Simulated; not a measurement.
# HC, r2SCAN: a self-consistent calculation at fixed positions

Program: an electronic-structure code (development build), plane waves with its own PAW datasets. The cell is a crystal's, with a point defect. It was generated, and needn't be a real material.

## Input

Lengths are in Å, energies in eV and positions fractional. Keys for the starting density, mixing and convergence are left out.

```yaml
crystal:
  lattice:
    - [0.026623, 1.898313, 1.892459]
    - [1.958307, 0.005958, 1.913124]
    - [1.990274, 1.950945, -0.026009]
  atoms:
    - { symbol: H, position: [0.575579, 0.411081, 0.506266] }
    - { symbol: C, position: [0.992386, 0.926159, 0.99957] }
kpoints:
  mp_grid: { grid: [8, 8, 8], shift: [0.5, 0.5, 0.5] }
magnetization:
  spin_polarized: false
scf:
  occupations: { method: cold, width: 0.1917 }
  lower_state_search: "off"
hamiltonian:
  pseudopotentials: { kind: paw }
  xc: r2scan
basis:
  ecutwfc: 500
```

## Result

- Free energy: -261.3701 eV per cell, -130.6851 eV per atom (its zero depends on the PAW datasets)
- Energy extrapolated to zero smearing: -261.3700 eV per cell
- Valence electrons: 5
- k-points at the start of the run: 256
- Spin: not polarised

Electrons near each atom are the smooth valence density's integral over a sphere (radii in Å: H 0.66, C 1.06). The spheres may overlap, only waves up to 11 Å⁻¹ are summed, and the values aren't ionic charges.

| Atom | Electrons |
|---|---|
| H 1 | 0.50 |
| C 2 | 3.06 |

Long-wave Fourier components of the smooth valence density, as the integral over the cell of the density times exp(-iG·r), in electrons:

| h k l | d, Å | Re | Im |
|---|---|---|---|
| 0 0 1 | 2.274 | 0.97 | 0.02 |
| 1 1 1 | 2.233 | 0.75 | 0.64 |
| 0 1 0 | 2.225 | 0.84 | 0.38 |
| 1 0 0 | 2.193 | 0.94 | 0.25 |
| 0 1 1 | 1.960 | 1.16 | 0.60 |
| 1 0 1 | 1.921 | 1.16 | -0.14 |
| 1 1 0 | 1.915 | 1.10 | 0.44 |
| 1 1 2 | 1.393 | 0.39 | 0.12 |
| 0 1 -1 | 1.373 | 0.33 | 0.19 |
| 1 0 -1 | 1.371 | 0.38 | -0.06 |
| 1 2 1 | 1.369 | 0.26 | 0.28 |
| 1 -1 0 | 1.352 | 0.28 | -0.22 |
| 2 1 1 | 1.340 | 0.29 | 0.04 |
| 0 1 2 | 1.191 | 0.02 | 0.01 |

This state isn't known to be the ground state.
